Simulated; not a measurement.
# NaZn4As3, LDA: a self-consistent calculation at fixed positions

Program: an electronic-structure code (development build), plane waves with its own PAW datasets. The cell is a slab in vacuum. It was generated, and needn't be a real material.

## Input

Lengths are in Å, energies in eV and positions fractional. Keys for the starting density, mixing and convergence are left out.

```yaml
crystal:
  lattice:
    - [4.043549, 0.0, 0.0]
    - [-0.005082, 11.614464, 0.0]
    - [0.0, 0.0, 18.88652725]
  atoms:
    - { symbol: Na, position: [0.21176, 0.561247, 0.48656346] }
    - { symbol: Zn, position: [0.332072, 0.860639, 0.54994373] }
    - { symbol: Zn, position: [0.323008, 0.273618, 0.45005627] }
    - { symbol: Zn, position: [0.74562, 0.167027, 0.53035777] }
    - { symbol: Zn, position: [0.75915, 0.938497, 0.46075679] }
    - { symbol: As, position: [0.693461, 0.390076, 0.47747598] }
    - { symbol: As, position: [0.732386, 0.732651, 0.5014791] }
    - { symbol: As, position: [0.237898, 0.055008, 0.48565497] }
kpoints:
  mp_grid: { grid: [5, 2, 1], shift: [0.0, 0.5, 0.0] }
magnetization:
  spin_polarized: false
scf:
  occupations: { method: fermi_dirac }
hamiltonian:
  pseudopotentials: { kind: paw }
  xc: lda
efield:
  axis: 3
  dipole_correction: true
  amplitude: -0.031
basis:
  ecutwfc: 420
```

## Result

- Free energy: -28769.0546 eV per cell, -3596.1318 eV per atom (its zero depends on the PAW datasets)
- Energy extrapolated to zero smearing: -28769.0149 eV per cell
- Valence electrons: 102
- k-points at the start of the run: 5
- Spin: not polarised

Electrons near each atom are the smooth valence density's integral over a sphere (radii in Å: Na 1.40, Zn 1.40, As 1.40). The spheres may overlap, only waves up to 11 Å⁻¹ are summed, and the values aren't ionic charges.

| Atom | Electrons |
|---|---|
| Na 1 | 8.30 |
| Zn 2 | 11.15 |
| Zn 3 | 11.46 |
| Zn 4 | 11.12 |
| Zn 5 | 11.30 |
| As 6 | 14.15 |
| As 7 | 13.97 |
| As 8 | 14.20 |

Long-wave Fourier components of the smooth valence density, as its integral over the cell times exp(-iG·r), in electrons:

| h k l | d, Å | Re | Im |
|---|---|---|---|
| 0 0 1 | 18.887 | -98.8 | -4.69 |
| 0 1 0 | 11.614 | 15.0 | -4.74 |
| 0 1 1 | 9.893 | -19.2 | 6.67 |
| 0 1 -1 | 9.893 | -9.38 | 2.15 |
| 0 0 2 | 9.443 | 89.9 | 8.90 |
| 0 1 2 | 7.327 | 21.1 | -7.69 |
| 0 1 -2 | 7.327 | 3.13 | 0.74 |
| 0 0 3 | 6.295 | -76.8 | -12.3 |
| 0 2 0 | 5.807 | -4.49 | 8.16 |
| 0 2 1 | 5.551 | 6.00 | -9.45 |
| 0 2 -1 | 5.551 | 2.10 | -5.08 |
| 0 1 3 | 5.535 | -20.5 | 7.74 |
| 0 1 -3 | 5.535 | 2.75 | -3.54 |
| 0 2 2 | 4.947 | -6.62 | 9.09 |

This state isn't known to be the ground state.
